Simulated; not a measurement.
# Hg8O4Cl4, PBE: a self-consistent calculation at fixed positions

Program: an electronic-structure code (development build), plane waves with its own PAW datasets. The cell matches entry 9012342 of the Crystallography Open Database, at 1.026 times its volume per atom.

## Input

Lengths are in Å, energies in eV and positions fractional. Keys for the starting density, mixing and convergence are left out.

```yaml
crystal:
  lattice:
    - [0.0, 5.955308, 0.0]
    - [6.028439, -2.977654, 0.0]
    - [2.566109, 0.0, -9.196977]
  atoms:
    - { symbol: Hg, position: [0.5, 0.5, 0.0] }
    - { symbol: Hg, position: [0.0, 0.5, 0.5] }
    - { symbol: Hg, position: [0.5908, 0.0, 0.75] }
    - { symbol: Hg, position: [0.4092, 0.0, 0.25] }
    - { symbol: Hg, position: [0.1455, 0.9024, 0.8964] }
    - { symbol: Hg, position: [0.2431, 0.0976, 0.6036] }
    - { symbol: Hg, position: [0.8545, 0.0976, 0.1036] }
    - { symbol: Hg, position: [0.7569, 0.9024, 0.3964] }
    - { symbol: O, position: [0.255, 0.1586, 0.0609] }
    - { symbol: O, position: [0.0964, 0.8414, 0.4391] }
    - { symbol: O, position: [0.745, 0.8414, 0.9391] }
    - { symbol: O, position: [0.9036, 0.1586, 0.5609] }
    - { symbol: Cl, position: [0.4875, 0.3884, 0.3553] }
    - { symbol: Cl, position: [0.0991, 0.6116, 0.1447] }
    - { symbol: Cl, position: [0.5125, 0.6116, 0.6447] }
    - { symbol: Cl, position: [0.9009, 0.3884, 0.8553] }
kpoints:
  mp_grid: { grid: [4, 3, 2], shift: [0.0, 0.0, 0.5] }
magnetization:
  spin_polarized: false
scf:
  occupations: { method: fermi_dirac }
  lower_state_search: "off"
hamiltonian:
  pseudopotentials: { kind: paw }
  xc: pbe
basis:
  ecutwfc: 420
```

## Result

- Free energy: -117091.9102 eV per cell, -7318.2444 eV per atom (its zero depends on the PAW datasets)
- Energy extrapolated to zero smearing: -117091.9101 eV per cell
- Valence electrons: 212
- k-points at the start of the run: 12
- Spin: not polarised

Electrons near each atom are the smooth valence density's integral over a sphere (radii in Å: Hg 1.40, O 0.95, Cl 1.28). The spheres may overlap, only waves up to 11 Å⁻¹ are summed, and the values aren't ionic charges.

| Atom | Electrons |
|---|---|
| Hg 1 | 18.66 |
| Hg 2 | 18.66 |
| Hg 3 | 18.56 |
| Hg 4 | 18.56 |
| Hg 5 | 18.53 |
| Hg 6 | 18.53 |
| Hg 7 | 18.53 |
| Hg 8 | 18.53 |
| O 9 | 5.58 |
| O 10 | 5.58 |
| O 11 | 5.58 |
| O 12 | 5.58 |
| Cl 13 | 6.17 |
| Cl 14 | 6.17 |
| Cl 15 | 6.17 |
| Cl 16 | 6.17 |

Long-wave Fourier components of the smooth valence density, as its integral over the cell times exp(-iG·r), in electrons:

| h k l | d, Å | Re | Im |
|---|---|---|---|
| 0 1 0 | 5.807 | 50.9 | 0.00 |
| 1 0 0 | 5.299 | 0.13 | 0.00 |
| 1 -1 0 | 5.299 | 0.13 | 0.00 |
| 1 0 1 | 4.856 | -8.38 | 0.00 |
| 1 -1 -1 | 4.856 | 8.38 | 0.00 |
| 0 0 2 | 4.598 | 26.9 | 0.00 |
| 1 0 -1 | 4.366 | -20.0 | 0.00 |
| 1 -1 1 | 4.366 | 20.0 | 0.00 |
| 0 1 2 | 4.195 | -70.2 | 0.00 |
| 1 0 2 | 3.705 | 22.2 | 0.00 |
| 1 -1 -2 | 3.705 | 22.2 | 0.00 |
| 1 1 1 | 3.303 | 52.7 | 0.00 |
| 1 -2 -1 | 3.303 | -52.7 | 0.00 |
| 1 0 -2 | 3.280 | 44.8 | 0.00 |

This state isn't known to be the ground state.
